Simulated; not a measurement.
# ZrRb2Cl6Hf, PBE: a self-consistent calculation at fixed positions

Program: an electronic-structure code (development build), plane waves with its own PAW datasets. The cell is a crystal's, with a point defect. It was generated, and needn't be a real material.

## Input

Lengths are in Å, energies in eV and positions fractional. Keys for the starting density, mixing and convergence are left out.

```yaml
crystal:
  lattice:
    - [-0.172734, 5.052291, 5.219006]
    - [4.979278, -0.039321, 5.085593]
    - [5.065845, 5.005445, -0.125888]
  atoms:
    - { symbol: Zr, position: [0.998307, 0.012154, 0.005947] }
    - { symbol: Rb, position: [0.263735, 0.241306, 0.248692] }
    - { symbol: Rb, position: [0.768458, 0.744986, 0.760075] }
    - { symbol: Cl, position: [0.741065, 0.25305, 0.237684] }
    - { symbol: Cl, position: [0.248453, 0.736464, 0.242196] }
    - { symbol: Cl, position: [0.253719, 0.765547, 0.758202] }
    - { symbol: Cl, position: [0.757172, 0.239311, 0.775233] }
    - { symbol: Cl, position: [0.252895, 0.223122, 0.763703] }
    - { symbol: Cl, position: [0.777309, 0.739734, 0.259999] }
    - { symbol: Hf, position: [0.646294, 0.418263, 0.483174] }
kpoints:
  mp_grid: { grid: [3, 3, 3], shift: [0.5, 0.0, 0.0] }
magnetization:
  spin_polarized: false
scf:
  occupations: { method: fermi_dirac, width: 0.0736 }
  lower_state_search: "off"
hamiltonian:
  pseudopotentials: { kind: paw }
  xc: pbe
basis:
  ecutwfc: 420
```

## Result

- Free energy: -32928.6859 eV per cell, -3292.8686 eV per atom (its zero depends on the PAW datasets)
- Energy extrapolated to zero smearing: -32928.6195 eV per cell
- Valence electrons: 98
- k-points at the start of the run: 14
- Spin: not polarised

Electrons near each atom are the smooth valence density's integral over a sphere (radii in Å: Zr 1.40, Rb 1.40, Cl 1.28, Hf 1.40). The spheres may overlap, only waves up to 11 Å⁻¹ are summed, and the values aren't ionic charges.

| Atom | Electrons |
|---|---|
| Zr 1 | 10.35 |
| Rb 2 | 7.45 |
| Rb 3 | 7.44 |
| Cl 4 | 6.48 |
| Cl 5 | 6.27 |
| Cl 6 | 6.25 |
| Cl 7 | 6.59 |
| Cl 8 | 6.27 |
| Cl 9 | 6.32 |
| Hf 10 | 24.43 |

Long-wave Fourier components of the smooth valence density, as its integral over the cell times exp(-iG·r), in electrons:

| h k l | d, Å | Re | Im |
|---|---|---|---|
| 1 0 0 | 6.049 | -3.16 | 18.1 |
| 0 0 1 | 5.974 | -10.6 | -2.84 |
| 0 1 0 | 5.847 | -9.19 | -11.9 |
| 1 1 1 | 5.786 | -8.47 | 5.73 |
| 1 1 0 | 5.210 | 27.7 | -8.72 |
| 0 1 1 | 5.104 | 25.0 | 12.9 |
| 1 0 1 | 5.048 | 22.1 | -15.4 |
| 1 0 -1 | 3.741 | 18.9 | -16.8 |
| 2 1 1 | 3.627 | 15.1 | -19.6 |
| 0 1 -1 | 3.624 | 26.7 | 4.73 |
| 1 -1 0 | 3.620 | 10.8 | -21.7 |
| 1 1 2 | 3.559 | 27.6 | -6.38 |
| 1 2 1 | 3.558 | 27.3 | 3.30 |
| 2 1 0 | 3.177 | -0.21 | 17.4 |

This state isn't known to be the ground state.
